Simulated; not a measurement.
# NiO2H2, r2SCAN0: a self-consistent calculation at fixed positions

Program: an electronic-structure code (development build), plane waves with its own PAW datasets. The cell matches entry 1548811 of the Crystallography Open Database, at 1.048 times its volume per atom.

## Input

Lengths are in Å, energies in eV and positions fractional. Keys for the starting density, mixing and convergence are left out.

```yaml
crystal:
  lattice:
    - [3.176256, 0.0, 0.0]
    - [-1.588128, 2.75072, 0.0]
    - [0.0, 0.0, 4.678852]
  atoms:
    - { symbol: Ni, position: [0.0, 0.0, 0.0], spin: 2.0 }
    - { symbol: O, position: [0.3333, 0.6667, 0.2153] }
    - { symbol: O, position: [0.6667, 0.3333, 0.7847] }
    - { symbol: H, position: [0.3333, 0.6667, 0.4537] }
    - { symbol: H, position: [0.6667, 0.3333, 0.5463] }
kpoints:
  mp_grid: { grid: [4, 4, 2], shift: [0, 0, 0] }
magnetization:
  spin_polarized: true
scf:
  occupations: { method: gaussian, width: 0.073 }
hamiltonian:
  pseudopotentials: { kind: paw }
  xc: r2scan0
basis:
  ecutwfc: 500
```

## Result

The hybrid ran on the mesh above. Its free energy and density were then corrected to a 6×6×4 mesh, by adding the change that an r2SCAN run showed between the two meshes.

- Free energy: -7011.4786 eV per cell, -1402.2957 eV per atom (its zero depends on the PAW datasets)
- Valence electrons: 32
- k-points at the start of the run: 14
- Spin: collinear
- Total spin moment of the cell: about 2.0 μB

Electrons near each atom are the smooth valence density's integral over a sphere (radii in Å: Ni 1.38, O 0.95, H 0.66). The spheres may overlap, only waves up to 11 Å⁻¹ are summed, and the values aren't ionic charges. The spin moments are the program's own, from other spheres that don't overlap.

| Atom | Electrons | Spin moment, μB |
|---|---|---|
| Ni 1 | 17.45 | 1.77 |
| O 2 | 5.79 | 0.06 |
| O 3 | 5.79 | 0.06 |
| H 4 | 0.74 | 0.00 |
| H 5 | 0.74 | 0.00 |

Long-wave Fourier components of the smooth valence density, as its integral over the cell times exp(-iG·r), in electrons:

| h k l | d, Å | Re | Im |
|---|---|---|---|
| 0 0 1 | 4.679 | 16.6 | 0.00 |
| 0 1 0 | 2.751 | 8.22 | 0.00 |
| 1 0 0 | 2.751 | 8.22 | 0.00 |
| 1 -1 0 | 2.751 | 8.21 | 0.00 |
| 0 1 1 | 2.371 | 17.9 | 0.00 |
| 0 1 -1 | 2.371 | 4.93 | 0.00 |
| 1 0 1 | 2.371 | 4.93 | 0.00 |
| 1 0 -1 | 2.371 | 17.9 | 0.00 |
| 1 -1 1 | 2.371 | 17.9 | 0.00 |
| 1 -1 -1 | 2.371 | 4.94 | 0.00 |
| 0 0 2 | 2.339 | 5.57 | 0.00 |
| 0 1 2 | 1.782 | 13.1 | 0.00 |
| 0 1 -2 | 1.782 | 10.1 | 0.00 |
| 1 0 2 | 1.782 | 10.1 | 0.00 |

This state isn't known to be the ground state.
